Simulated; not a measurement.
# Pt2Sn8Na2, a composed functional: a self-consistent calculation at fixed positions

Program: an electronic-structure code (development build), plane waves with its own PAW datasets. The cell is a known structure type with other elements put in, at an estimated volume. It was generated, and needn't be a real material.

## Input

Lengths are in Å, energies in eV and positions fractional. Keys for the starting density, mixing and convergence are left out.

```yaml
crystal:
  lattice:
    - [0.0, 6.547368, 0.0]
    - [6.547368, 0.0, 0.0]
    - [3.273684, 3.273684, -7.397573]
  atoms:
    - { symbol: Pt, position: [0.5, 0.5, 0.0] }
    - { symbol: Pt, position: [0.25, 0.75, 0.5] }
    - { symbol: Sn, position: [0.311, 0.909, 0.65] }
    - { symbol: Sn, position: [0.659, 0.289, 0.15] }
    - { symbol: Sn, position: [0.039, 0.441, 0.65] }
    - { symbol: Sn, position: [0.191, 0.561, 0.15] }
    - { symbol: Sn, position: [0.439, 0.341, 0.85] }
    - { symbol: Sn, position: [0.091, 0.961, 0.35] }
    - { symbol: Sn, position: [0.711, 0.809, 0.85] }
    - { symbol: Sn, position: [0.559, 0.689, 0.35] }
    - { symbol: Na, position: [0.0, 0.0, 0.0] }
    - { symbol: Na, position: [0.75, 0.25, 0.5] }
kpoints:
  mp_grid: { grid: [3, 3, 3], shift: [0.0, 0.0, 0.5] }
magnetization:
  spin_polarized: false
scf:
  occupations: { method: cold, width: 0.0275 }
  lower_state_search: "off"
hamiltonian:
  pseudopotentials: { kind: paw }
  xc: { exchange: r2scan, correlation: pbe }
basis:
  ecutwfc: 500
```

## Result

- Free energy: -76330.7868 eV per cell, -6360.8989 eV per atom (its zero depends on the PAW datasets)
- Energy extrapolated to zero smearing: -76330.7874 eV per cell
- Valence electrons: 166
- k-points at the start of the run: 6
- Spin: not polarised

Electrons near each atom are the smooth valence density's integral over a sphere (radii in Å: Pt 1.40, Sn 1.40, Na 1.40). The spheres may overlap, only waves up to 11 Å⁻¹ are summed, and the values aren't ionic charges.

| Atom | Electrons |
|---|---|
| Pt 1 | 18.94 |
| Pt 2 | 18.94 |
| Sn 3 | 12.76 |
| Sn 4 | 12.76 |
| Sn 5 | 12.76 |
| Sn 6 | 12.76 |
| Sn 7 | 12.76 |
| Sn 8 | 12.76 |
| Sn 9 | 12.76 |
| Sn 10 | 12.76 |
| Na 11 | 8.32 |
| Na 12 | 8.32 |

Long-wave Fourier components of the smooth valence density, as its integral over the cell times exp(-iG·r), in electrons:

| h k l | d, Å | Re | Im |
|---|---|---|---|
| 0 1 0 | 5.987 | -17.6 | 17.6 |
| 0 1 1 | 5.987 | -17.6 | -17.6 |
| 1 0 0 | 5.987 | -17.6 | -17.6 |
| 1 0 1 | 5.987 | -17.6 | 17.6 |
| 0 1 2 | 3.939 | -19.3 | 19.3 |
| 0 1 -1 | 3.939 | -19.3 | -19.3 |
| 1 0 2 | 3.939 | -19.3 | -19.3 |
| 1 0 -1 | 3.939 | -19.3 | 19.3 |
| 1 1 0 | 3.925 | 44.4 | 0.00 |
| 1 1 2 | 3.925 | 44.4 | 0.00 |
| 1 -1 1 | 3.925 | 44.4 | 0.00 |
| 1 -1 -1 | 3.925 | 44.4 | 0.00 |
| 0 0 2 | 3.699 | 16.1 | 0.00 |
| 0 2 1 | 3.274 | -1.67 | 0.00 |

This state isn't known to be the ground state.
